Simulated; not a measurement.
# Zr2Zn4, a composed functional: a self-consistent calculation at fixed positions

Program: an electronic-structure code (development build), plane waves with its own PAW datasets. The cell is strained, with displaced atoms. It was generated, and needn't be a real material.

## Input

Lengths are in Å, energies in eV and positions fractional. Keys for the starting density, mixing and convergence are left out.

```yaml
crystal:
  lattice:
    - [0.01362, 3.784848, 3.662325]
    - [3.829429, 0.008568, 3.667377]
    - [3.845038, 3.80551, -0.007041]
  atoms:
    - { symbol: Zr, position: [0.010838, 0.009791, 0.989688] }
    - { symbol: Zr, position: [0.284695, 0.178322, 0.283208] }
    - { symbol: Zn, position: [0.590819, 0.621656, 0.655445] }
    - { symbol: Zn, position: [0.139488, 0.651473, 0.600811] }
    - { symbol: Zn, position: [0.644525, 0.577143, 0.140826] }
    - { symbol: Zn, position: [0.630804, 0.082764, 0.668999] }
kpoints:
  mp_grid: { grid: [3, 3, 3], shift: [0, 0, 0] }
magnetization:
  spin_polarized: false
scf:
  occupations: { method: fermi_dirac, width: 0.1038 }
hamiltonian:
  pseudopotentials: { kind: paw }
  xc:
    exchange: pbe
    correlation: pbe
    exx: { coeff: 0.413, omega: 0.191 }
basis:
  ecutwfc: 420
```

## Result

The hybrid ran on the mesh above. Its free energy and density were then corrected to a 4×4×4 mesh, by adding the change that a PBE run showed between the two meshes.

- Free energy: -21651.8780 eV per cell, -3608.6463 eV per atom (its zero depends on the PAW datasets)
- Valence electrons: 72
- k-points at the start of the run: 14
- Spin: not polarised

Electrons near each atom are the smooth valence density's integral over a sphere (radii in Å: Zr 1.40, Zn 1.40). The spheres may overlap, only waves up to 11 Å⁻¹ are summed, and the values aren't ionic charges.

| Atom | Electrons |
|---|---|
| Zr 1 | 9.85 |
| Zr 2 | 9.90 |
| Zn 3 | 11.44 |
| Zn 4 | 11.49 |
| Zn 5 | 11.38 |
| Zn 6 | 11.46 |

Long-wave Fourier components of the smooth valence density, as the integral over the cell of the density times exp(-iG·r), in electrons:

| h k l | d, Å | Re | Im |
|---|---|---|---|
| 0 0 1 | 4.359 | -5.66 | 7.64 |
| 1 1 1 | 4.348 | -6.87 | -5.50 |
| 0 1 0 | 4.336 | -1.30 | 6.81 |
| 1 0 0 | 4.328 | -8.54 | 4.28 |
| 0 1 1 | 3.830 | -3.38 | -1.86 |
| 1 0 1 | 3.791 | -0.55 | 3.30 |
| 1 1 0 | 3.668 | 4.32 | -2.76 |
| 1 1 2 | 2.705 | 9.70 | -1.76 |
| 1 -1 0 | 2.684 | 8.34 | -3.18 |
| 1 0 -1 | 2.650 | 9.11 | 6.42 |
| 1 2 1 | 2.649 | 8.51 | 0.20 |
| 0 1 -1 | 2.640 | 9.83 | -5.64 |
| 2 1 1 | 2.632 | 9.91 | -3.08 |
| 0 1 2 | 2.304 | 13.0 | 15.1 |

This state isn't known to be the ground state.
